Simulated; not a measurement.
# Ca2W2O8, a composed functional: a self-consistent calculation at fixed positions

Program: an electronic-structure code (development build), plane waves with its own PAW datasets. The cell is disordered. It was generated, and needn't be a real material.

## Input

Lengths are in Å, energies in eV and positions fractional. Keys for the starting density, mixing and convergence are left out.

```yaml
crystal:
  lattice:
    - [5.272766, -1.059772, -0.337016]
    - [-0.540808, 5.24844, -0.043953]
    - [-0.439501, -0.299202, 6.518859]
  atoms:
    - { symbol: Ca, position: [0.612931, 0.642037, 0.200317] }
    - { symbol: Ca, position: [0.124736, 0.794517, 0.957983] }
    - { symbol: W, position: [0.021119, 0.05702, 0.546288] }
    - { symbol: W, position: [0.550398, 0.662407, 0.706721] }
    - { symbol: O, position: [0.664717, 0.078016, 0.946096] }
    - { symbol: O, position: [0.241163, 0.449993, 0.397143] }
    - { symbol: O, position: [0.087534, 0.695018, 0.331214] }
    - { symbol: O, position: [0.017672, 0.228967, 0.033593] }
    - { symbol: O, position: [0.739617, 0.38157, 0.497056] }
    - { symbol: O, position: [0.077869, 0.581391, 0.589869] }
    - { symbol: O, position: [0.82064, 0.265649, 0.250008] }
    - { symbol: O, position: [0.465351, 0.099906, 0.243593] }
kpoints:
  mp_grid: { grid: [4, 4, 3], shift: [0.0, 0.5, 0.0] }
magnetization:
  spin_polarized: false
scf:
  occupations: { method: fermi_dirac }
  lower_state_search: "off"
hamiltonian:
  pseudopotentials: { kind: paw }
  xc: { exchange: { rpw86: 0.14, pbe: 0.86 }, correlation: vwn5 }
basis:
  ecutwfc: 420
```

## Result

- Free energy: -29228.0826 eV per cell, -2435.6735 eV per atom (its zero depends on the PAW datasets)
- Energy extrapolated to zero smearing: -29227.8679 eV per cell
- Valence electrons: 96
- k-points at the start of the run: 24
- Spin: not polarised

Electrons near each atom are the smooth valence density's integral over a sphere (radii in Å: Ca 1.40, W 1.40, O 0.95). The spheres may overlap, only waves up to 11 Å⁻¹ are summed, and the values aren't ionic charges.

| Atom | Electrons |
|---|---|
| Ca 1 | 8.43 |
| Ca 2 | 8.47 |
| W 3 | 11.76 |
| W 4 | 11.91 |
| O 5 | 5.35 |
| O 6 | 5.47 |
| O 7 | 5.48 |
| O 8 | 5.36 |
| O 9 | 5.41 |
| O 10 | 5.45 |
| O 11 | 5.33 |
| O 12 | 5.37 |

Long-wave Fourier components of the smooth valence density, as its integral over the cell times exp(-iG·r), in electrons:

| h k l | d, Å | Re | Im |
|---|---|---|---|
| 0 0 1 | 6.470 | -10.3 | -6.93 |
| 1 0 0 | 5.098 | 8.80 | 3.93 |
| 0 1 0 | 5.022 | -4.37 | 4.80 |
| 1 0 -1 | 4.306 | -7.85 | 3.15 |
| 1 -1 0 | 4.287 | -1.78 | 6.65 |
| 0 1 -1 | 4.145 | 20.4 | -0.28 |
| 0 1 1 | 3.811 | 0.82 | 3.86 |
| 1 0 1 | 3.758 | -5.74 | 2.42 |
| 1 -1 -1 | 3.647 | -0.74 | -8.16 |
| 1 -1 1 | 3.504 | -10.8 | 7.93 |
| 0 0 2 | 3.235 | 3.88 | -3.69 |
| 1 1 0 | 3.134 | 12.7 | -5.05 |
| 1 1 -1 | 2.989 | -5.36 | -3.68 |
| 1 0 -2 | 2.922 | 15.9 | -6.91 |

This state isn't known to be the ground state.
